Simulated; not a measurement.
# Cr2Fe2O6, r2SCAN: a self-consistent calculation at fixed positions

Program: an electronic-structure code (development build), plane waves with its own PAW datasets. The cell matches entry 2107479 of the Crystallography Open Database, at 1.042 times its volume per atom.

## Input

Lengths are in Å, energies in eV and positions fractional. Keys for the starting density, mixing and convergence are left out.

```yaml
crystal:
  lattice:
    - [2.57352132, 1.48581952, 4.71823731]
    - [-2.57352132, 1.48581952, 4.71823731]
    - [0.0, -2.97164917, 4.71823731]
  atoms:
    - { symbol: Cr, position: [0.35412, 0.35412, 0.35412] }
    - { symbol: Cr, position: [0.64588, 0.64588, 0.64588] }
    - { symbol: Fe, position: [0.14523, 0.14523, 0.14523] }
    - { symbol: Fe, position: [0.85477, 0.85477, 0.85477] }
    - { symbol: O, position: [0.55162, 0.93892, 0.26852] }
    - { symbol: O, position: [0.26852, 0.55162, 0.93892] }
    - { symbol: O, position: [0.93892, 0.26852, 0.55162] }
    - { symbol: O, position: [0.44838, 0.06108, 0.73148] }
    - { symbol: O, position: [0.73148, 0.44838, 0.06108] }
    - { symbol: O, position: [0.06108, 0.73148, 0.44838] }
kpoints:
  mp_grid: { grid: [4, 4, 4], shift: [0.5, 0.5, 0.5] }
magnetization:
  spin_polarized: false
scf:
  occupations: { method: fermi_dirac }
  lower_state_search: "off"
hamiltonian:
  pseudopotentials: { kind: paw }
  xc: r2scan
basis:
  ecutwfc: 500
```

## Result

- Free energy: -19144.9593 eV per cell, -1914.4959 eV per atom (its zero depends on the PAW datasets)
- Energy extrapolated to zero smearing: -19144.7062 eV per cell
- Valence electrons: 96
- k-points at the start of the run: 12
- Spin: not polarised

Electrons near each atom are the smooth valence density's integral over a sphere (radii in Å: Cr 1.40, Fe 1.40, O 0.95). The spheres may overlap, only waves up to 11 Å⁻¹ are summed, and the values aren't ionic charges.

| Atom | Electrons |
|---|---|
| Cr 1 | 13.86 |
| Cr 2 | 13.86 |
| Fe 3 | 15.51 |
| Fe 4 | 15.51 |
| O 5 | 5.66 |
| O 6 | 5.66 |
| O 7 | 5.66 |
| O 8 | 5.66 |
| O 9 | 5.66 |
| O 10 | 5.66 |

Long-wave Fourier components of the smooth valence density, as the integral over the cell of the density times exp(-iG·r), in electrons:

| h k l | d, Å | Re | Im |
|---|---|---|---|
| 1 1 1 | 4.718 | -2.01 | 0.00 |
| 0 1 0 | 4.252 | 1.30 | 0.00 |
| 0 0 1 | 4.252 | 1.30 | 0.00 |
| 1 0 0 | 4.252 | 1.30 | 0.00 |
| 0 1 1 | 3.772 | -14.8 | 0.00 |
| 1 0 1 | 3.772 | -14.8 | 0.00 |
| 1 1 0 | 3.772 | -14.8 | 0.00 |
| 1 2 1 | 2.772 | -31.5 | 0.00 |
| 1 1 2 | 2.772 | -31.5 | 0.00 |
| 2 1 1 | 2.772 | -31.5 | 0.00 |
| 1 -1 0 | 2.574 | 25.7 | 0.00 |
| 0 1 -1 | 2.574 | 25.7 | 0.00 |
| 1 0 -1 | 2.574 | 25.7 | 0.00 |
| 1 2 2 | 2.390 | -0.15 | 0.00 |

This state isn't known to be the ground state. Spin polarisation was switched off, and a magnetic state may lie much lower.
